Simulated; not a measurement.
# Re2Ti2O8, r2SCAN: a self-consistent calculation at fixed positions

Program: an electronic-structure code (development build), plane waves with its own PAW datasets. The cell is a known structure type with other elements put in, at an estimated volume. It was generated, and needn't be a real material.

## Input

Lengths are in Å, energies in eV and positions fractional. Keys for the starting density, mixing and convergence are left out.

```yaml
crystal:
  lattice:
    - [4.83943877, 0.0, 0.0]
    - [0.0, 5.67547228, 0.0]
    - [-0.24670814, 0.0, 5.11375054]
  atoms:
    - { symbol: Re, position: [0.0, 0.16966, 0.25] }
    - { symbol: Re, position: [0.0, 0.83034, 0.75] }
    - { symbol: Ti, position: [0.5, 0.6811, 0.25] }
    - { symbol: Ti, position: [0.5, 0.3189, 0.75] }
    - { symbol: O, position: [0.2078, 0.1056, 0.9375] }
    - { symbol: O, position: [0.7922, 0.1056, 0.5625] }
    - { symbol: O, position: [0.7922, 0.8944, 0.0625] }
    - { symbol: O, position: [0.2078, 0.8944, 0.4375] }
    - { symbol: O, position: [0.2595, 0.3712, 0.3881] }
    - { symbol: O, position: [0.7405, 0.3712, 0.1119] }
    - { symbol: O, position: [0.7405, 0.6288, 0.6119] }
    - { symbol: O, position: [0.2595, 0.6288, 0.8881] }
kpoints:
  mp_grid: { grid: [4, 3, 4], shift: [0.5, 0.0, 0.5] }
magnetization:
  spin_polarized: false
scf:
  occupations: { method: fermi_dirac, width: 0.0272 }
  lower_state_search: "off"
hamiltonian:
  pseudopotentials: { kind: paw }
  xc: r2scan
basis:
  ecutwfc: 500
```

## Result

- Free energy: -31322.9811 eV per cell, -2610.2484 eV per atom (its zero depends on the PAW datasets)
- Energy extrapolated to zero smearing: -31322.9682 eV per cell
- Valence electrons: 102
- k-points at the start of the run: 16
- Spin: not polarised

Electrons near each atom are the smooth valence density's integral over a sphere (radii in Å: Re 1.40, Ti 1.40, O 0.95). The spheres may overlap, only waves up to 11 Å⁻¹ are summed, and the values aren't ionic charges.

| Atom | Electrons |
|---|---|
| Re 1 | 14.66 |
| Re 2 | 14.66 |
| Ti 3 | 10.77 |
| Ti 4 | 10.77 |
| O 5 | 5.78 |
| O 6 | 5.78 |
| O 7 | 5.78 |
| O 8 | 5.78 |
| O 9 | 5.79 |
| O 10 | 5.79 |
| O 11 | 5.79 |
| O 12 | 5.79 |

Long-wave Fourier components of the smooth valence density, as its integral over the cell times exp(-iG·r), in electrons:

| h k l | d, Å | Re | Im |
|---|---|---|---|
| 0 1 0 | 5.676 | 5.58 | 0.00 |
| 1 0 0 | 4.834 | 8.38 | 0.00 |
| 0 1 1 | 3.799 | -6.73 | 0.00 |
| 0 1 -1 | 3.799 | 6.73 | 0.00 |
| 1 1 0 | 3.680 | 21.1 | 0.00 |
| 1 -1 0 | 3.680 | 21.1 | 0.00 |
| 1 1 -1 | 3.040 | 25.7 | 0.00 |
| 1 -1 -1 | 3.040 | -25.7 | 0.00 |
| 1 1 1 | 2.936 | -24.9 | 0.00 |
| 1 -1 1 | 2.936 | 24.9 | 0.00 |
| 0 2 0 | 2.838 | -13.7 | 0.00 |
| 0 0 2 | 2.557 | -12.0 | 0.00 |
| 0 2 1 | 2.481 | -4.53 | 0.00 |
| 0 2 -1 | 2.481 | 4.53 | 0.00 |

This state isn't known to be the ground state.
